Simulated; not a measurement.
# Al16N15, r2SCAN: a self-consistent calculation at fixed positions

Program: an electronic-structure code (development build), plane waves with its own PAW datasets. The cell is a crystal's, with a point defect. It was generated, and needn't be a real material.

## Input

Lengths are in Å, energies in eV and positions fractional. Keys for the starting density, mixing and convergence are left out.

```yaml
crystal:
  lattice:
    - [6.2386348, 0.0, 0.0]
    - [-3.1193174, 5.40281623, 0.0]
    - [0.0, 0.0, 10.07539521]
  atoms:
    - { symbol: Al, position: [0.166666667, 0.833333333, 0.0] }
    - { symbol: Al, position: [0.166666667, 0.833333333, 0.5] }
    - { symbol: Al, position: [0.166666667, 0.333333333, 0.0], spin: 0.25 }
    - { symbol: Al, position: [0.166666667, 0.333333333, 0.5] }
    - { symbol: Al, position: [0.666666667, 0.833333333, 0.0], spin: 0.25 }
    - { symbol: Al, position: [0.666666667, 0.833333333, 0.5] }
    - { symbol: Al, position: [0.666666667, 0.333333333, 0.0], spin: 0.25 }
    - { symbol: Al, position: [0.666666667, 0.333333333, 0.5] }
    - { symbol: Al, position: [0.333333333, 0.666666667, 0.25] }
    - { symbol: Al, position: [0.333333333, 0.666666667, 0.75] }
    - { symbol: Al, position: [0.333333333, 0.166666667, 0.25] }
    - { symbol: Al, position: [0.333333333, 0.166666667, 0.75] }
    - { symbol: Al, position: [0.833333333, 0.666666667, 0.25] }
    - { symbol: Al, position: [0.833333333, 0.666666667, 0.75] }
    - { symbol: Al, position: [0.833333333, 0.166666667, 0.25] }
    - { symbol: Al, position: [0.833333333, 0.166666667, 0.75], spin: 0.25 }
    - { symbol: "N", position: [0.166666667, 0.833333333, 0.1895] }
    - { symbol: "N", position: [0.166666667, 0.833333333, 0.6895] }
    - { symbol: "N", position: [0.166666667, 0.333333333, 0.1895] }
    - { symbol: "N", position: [0.166666667, 0.333333333, 0.6895] }
    - { symbol: "N", position: [0.666666667, 0.833333333, 0.1895] }
    - { symbol: "N", position: [0.666666667, 0.833333333, 0.6895] }
    - { symbol: "N", position: [0.666666667, 0.333333333, 0.1895] }
    - { symbol: "N", position: [0.666666667, 0.333333333, 0.6895] }
    - { symbol: "N", position: [0.333333333, 0.666666667, 0.4395] }
    - { symbol: "N", position: [0.333333333, 0.666666667, 0.9395] }
    - { symbol: "N", position: [0.333333333, 0.166666667, 0.4395] }
    - { symbol: "N", position: [0.333333333, 0.166666667, 0.9395] }
    - { symbol: "N", position: [0.833333333, 0.666666667, 0.4395] }
    - { symbol: "N", position: [0.833333333, 0.666666667, 0.9395] }
    - { symbol: "N", position: [0.833333333, 0.166666667, 0.4395] }
kpoints:
  mp_grid: { grid: [4, 4, 2], shift: [0.0, 0.0, 0.5] }
magnetization:
  spin_polarized: true
scf:
  occupations: { method: fermi_dirac, width: 0.0432 }
hamiltonian:
  pseudopotentials: { kind: paw }
  xc: r2scan
basis:
  ecutwfc: 500
total_charge: 2
```

## Result

- Free energy: -14480.9124 eV per cell, -467.1262 eV per atom (its zero depends on the PAW datasets)
- Energy extrapolated to zero smearing: -14480.8914 eV per cell
- Valence electrons: 121
- k-points at the start of the run: 5
- Spin: collinear
- Total spin moment of the cell: about 0.7 μB

Electrons near each atom are the smooth valence density's integral over a sphere (radii in Å: Al 1.40, N 1.02). The spheres may overlap, only waves up to 11 Å⁻¹ are summed, and the values aren't ionic charges. The spin moments are the program's own, from other spheres that don't overlap.

| Atom | Electrons | Spin moment, μB |
|---|---|---|
| Al 1 | 3.30 | 0.00 |
| Al 2 | 3.28 | 0.00 |
| Al 3 | 2.85 | 0.01 |
| Al 4 | 3.28 | 0.00 |
| Al 5 | 2.85 | 0.01 |
| Al 6 | 3.28 | 0.00 |
| Al 7 | 2.85 | 0.01 |
| Al 8 | 3.28 | 0.00 |
| Al 9 | 3.28 | 0.00 |
| Al 10 | 3.30 | 0.00 |
| Al 11 | 3.28 | 0.00 |
| Al 12 | 3.30 | 0.00 |
| Al 13 | 3.28 | 0.00 |
| Al 14 | 3.30 | 0.00 |
| Al 15 | 3.30 | 0.00 |
| Al 16 | 2.88 | 0.00 |
| N 17 | 5.16 | 0.01 |
| N 18 | 5.16 | 0.01 |
| N 19 | 5.15 | 0.03 |
| N 20 | 5.15 | 0.03 |
| N 21 | 5.15 | 0.03 |
| N 22 | 5.15 | 0.03 |
| N 23 | 5.15 | 0.03 |
| N 24 | 5.15 | 0.03 |
| N 25 | 5.15 | 0.03 |
| N 26 | 5.15 | 0.02 |
| N 27 | 5.15 | 0.03 |
| N 28 | 5.15 | 0.02 |
| N 29 | 5.15 | 0.03 |
| N 30 | 5.15 | 0.02 |
| N 31 | 5.15 | 0.02 |

Long-wave Fourier components of the smooth valence density, as its integral over the cell times exp(-iG·r), in electrons:

| h k l | d, Å | Re | Im |
|---|---|---|---|
| 0 0 1 | 10.075 | -4.67 | -1.87 |
| 0 1 0 | 5.403 | -2.30 | 4.11 |
| 1 0 0 | 5.403 | -2.30 | -4.11 |
| 1 -1 0 | 5.403 | 2.30 | -4.11 |
| 0 0 2 | 5.038 | -3.43 | -3.25 |
| 0 1 1 | 4.761 | -3.61 | 2.82 |
| 0 1 -1 | 4.761 | -0.65 | 4.54 |
| 1 0 1 | 4.761 | -0.65 | -4.54 |
| 1 0 -1 | 4.761 | -3.61 | -2.82 |
| 1 -1 1 | 4.761 | 3.61 | -2.82 |
| 1 -1 -1 | 4.761 | 0.65 | -4.54 |
| 0 1 2 | 3.684 | -3.96 | 1.10 |
| 0 1 -2 | 3.684 | 0.92 | 4.01 |
| 1 0 2 | 3.684 | 0.92 | -4.01 |

This state isn't known to be the ground state.
